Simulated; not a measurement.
# Pt4Hg2Se6, a composed functional: a self-consistent calculation at fixed positions

Program: an electronic-structure code (development build), plane waves with its own PAW datasets. The cell is strained, with displaced atoms. It was generated, and needn't be a real material.

## Input

Lengths are in Å, energies in eV and positions fractional. Keys for the starting density, mixing and convergence are left out.

```yaml
crystal:
  lattice:
    - [7.301972, -0.000334, 0.016705]
    - [-0.000334, 7.445025, -0.015511]
    - [0.012039, -0.011179, 5.423825]
  atoms:
    - { symbol: Pt, position: [0.012632, 0.01072, 0.997104] }
    - { symbol: Pt, position: [0.50265, 0.010951, 0.000995] }
    - { symbol: Pt, position: [0.012283, 0.498907, 0.998537] }
    - { symbol: Pt, position: [0.486673, 0.500454, 0.008654] }
    - { symbol: Hg, position: [0.343652, 0.667923, 0.347411] }
    - { symbol: Hg, position: [0.662682, 0.335184, 0.65747] }
    - { symbol: Se, position: [0.831815, 0.180864, 0.269355] }
    - { symbol: Se, position: [0.81787, 0.637755, 0.240615] }
    - { symbol: Se, position: [0.357717, 0.175012, 0.229684] }
    - { symbol: Se, position: [0.191052, 0.814499, 0.752422] }
    - { symbol: Se, position: [0.638674, 0.823851, 0.747173] }
    - { symbol: Se, position: [0.170495, 0.348277, 0.756867] }
kpoints:
  mp_grid: { grid: [3, 3, 4], shift: [0.5, 0.5, 0.5] }
magnetization:
  spin_polarized: false
scf:
  occupations: { method: fermi_dirac }
  lower_state_search: "off"
hamiltonian:
  pseudopotentials: { kind: paw }
  xc: { exchange: { pbe: 0.15, b88: 0.85 }, correlation: lyp }
basis:
  ecutwfc: 420
```

## Result

- Free energy: -110705.8023 eV per cell, -9225.4835 eV per atom (its zero depends on the PAW datasets)
- Energy extrapolated to zero smearing: -110705.6677 eV per cell
- Valence electrons: 208
- k-points at the start of the run: 18
- Spin: not polarised

Electrons near each atom are the smooth valence density's integral over a sphere (radii in Å: Pt 1.40, Hg 1.40, Se 1.40). The spheres may overlap, only waves up to 11 Å⁻¹ are summed, and the values aren't ionic charges.

| Atom | Electrons |
|---|---|
| Pt 1 | 16.89 |
| Pt 2 | 17.49 |
| Pt 3 | 17.43 |
| Pt 4 | 16.87 |
| Hg 5 | 18.64 |
| Hg 6 | 18.56 |
| Se 7 | 14.96 |
| Se 8 | 15.12 |
| Se 9 | 15.51 |
| Se 10 | 14.96 |
| Se 11 | 15.12 |
| Se 12 | 15.39 |

Long-wave Fourier components of the smooth valence density, as the integral over the cell of the density times exp(-iG·r), in electrons:

| h k l | d, Å | Re | Im |
|---|---|---|---|
| 0 1 0 | 7.445 | -11.2 | -2.67 |
| 1 0 0 | 7.302 | -12.6 | -3.86 |
| 0 0 1 | 5.424 | 43.3 | 0.00 |
| 1 -1 0 | 5.213 | -10.2 | 3.31 |
| 1 1 0 | 5.213 | 7.16 | -3.81 |
| 0 1 -1 | 4.393 | 11.9 | -3.35 |
| 0 1 1 | 4.375 | 4.19 | -1.33 |
| 1 0 1 | 4.364 | 13.1 | -5.38 |
| 1 0 -1 | 4.345 | 3.75 | -6.21 |
| 1 -1 1 | 3.770 | 4.81 | -4.65 |
| 1 1 1 | 3.759 | -21.2 | 1.49 |
| 1 1 -1 | 3.758 | -19.3 | 2.56 |
| 1 -1 -1 | 3.747 | 13.5 | 0.26 |
| 0 2 0 | 3.723 | -0.17 | -4.20 |

This state isn't known to be the ground state.
